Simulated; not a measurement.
# Zn2F4Ga2H2Sr, a composed functional: a self-consistent calculation at fixed positions

Program: an electronic-structure code (development build), plane waves with its own PAW datasets. The cell is a stack of two films. It was generated, and needn't be a real material.

## Input

Lengths are in Å, energies in eV and positions fractional. Keys for the starting density, mixing and convergence are left out.

```yaml
crystal:
  lattice:
    - [4.643096, 0.095987, -0.031332]
    - [-0.092865, -4.543744, -0.061273]
    - [-0.047045, 0.095095, 6.919198]
  atoms:
    - { symbol: Zn, position: [0.791308, 0.055607, 0.131319] }
    - { symbol: Zn, position: [0.350341, 0.583874, 0.33245] }
    - { symbol: F, position: [0.085709, 0.34151, 0.120681] }
    - { symbol: F, position: [0.608195, 0.290701, 0.330237] }
    - { symbol: F, position: [0.509186, 0.76949, 0.098092] }
    - { symbol: F, position: [0.022141, 0.833269, 0.339518] }
    - { symbol: Ga, position: [0.243478, 0.034318, 0.900459] }
    - { symbol: Ga, position: [0.294494, 0.072569, 0.53403] }
    - { symbol: H, position: [0.860979, 0.053534, 0.901503] }
    - { symbol: H, position: [0.660739, 0.030169, 0.547351] }
    - { symbol: Sr, position: [0.777688, 0.529308, 0.730277] }
kpoints:
  mp_grid: { grid: [4, 4, 3], shift: [0.5, 0.5, 0.0] }
magnetization:
  spin_polarized: false
scf:
  occupations: { method: fermi_dirac }
  lower_state_search: "off"
hamiltonian:
  pseudopotentials: { kind: paw }
  xc: { exchange: { rpbe: 0.15, rpw86: 0.85 }, correlation: pbesol }
basis:
  ecutwfc: 420
```

## Result

- Free energy: -21212.0659 eV per cell, -1928.3696 eV per atom (its zero depends on the PAW datasets)
- Energy extrapolated to zero smearing: -21212.0367 eV per cell
- Valence electrons: 90
- k-points at the start of the run: 24
- Spin: not polarised

Electrons near each atom are the smooth valence density's integral over a sphere (radii in Å: Zn 1.40, F 0.96, Ga 1.40, H 0.66, Sr 1.40). The spheres may overlap, only waves up to 11 Å⁻¹ are summed, and the values aren't ionic charges.

| Atom | Electrons |
|---|---|
| Zn 1 | 12.31 |
| Zn 2 | 11.91 |
| F 3 | 6.76 |
| F 4 | 6.79 |
| F 5 | 6.78 |
| F 6 | 6.75 |
| Ga 7 | 12.08 |
| Ga 8 | 12.19 |
| H 9 | 0.75 |
| H 10 | 0.67 |
| Sr 11 | 8.02 |

Long-wave Fourier components of the smooth valence density, as its integral over the cell times exp(-iG·r), in electrons:

| h k l | d, Å | Re | Im |
|---|---|---|---|
| 0 0 1 | 6.917 | 2.26 | -19.0 |
| 1 0 0 | 4.640 | -4.18 | -11.5 |
| 0 1 0 | 4.540 | 15.0 | -4.42 |
| 1 0 -1 | 3.879 | 3.58 | 4.37 |
| 0 1 -1 | 3.844 | 4.65 | -4.97 |
| 1 0 1 | 3.828 | 8.70 | 9.86 |
| 0 1 1 | 3.748 | 9.47 | 3.23 |
| 0 0 2 | 3.458 | -1.01 | 1.70 |
| 1 -1 0 | 3.314 | 3.22 | -3.84 |
| 1 1 0 | 3.180 | 5.56 | -9.16 |
| 1 -1 1 | 3.000 | 22.3 | 19.2 |
| 1 -1 -1 | 2.977 | -23.1 | 15.0 |
| 1 1 -1 | 2.922 | -22.9 | 8.92 |
| 1 1 1 | 2.857 | 16.4 | -23.2 |

This state isn't known to be the ground state.
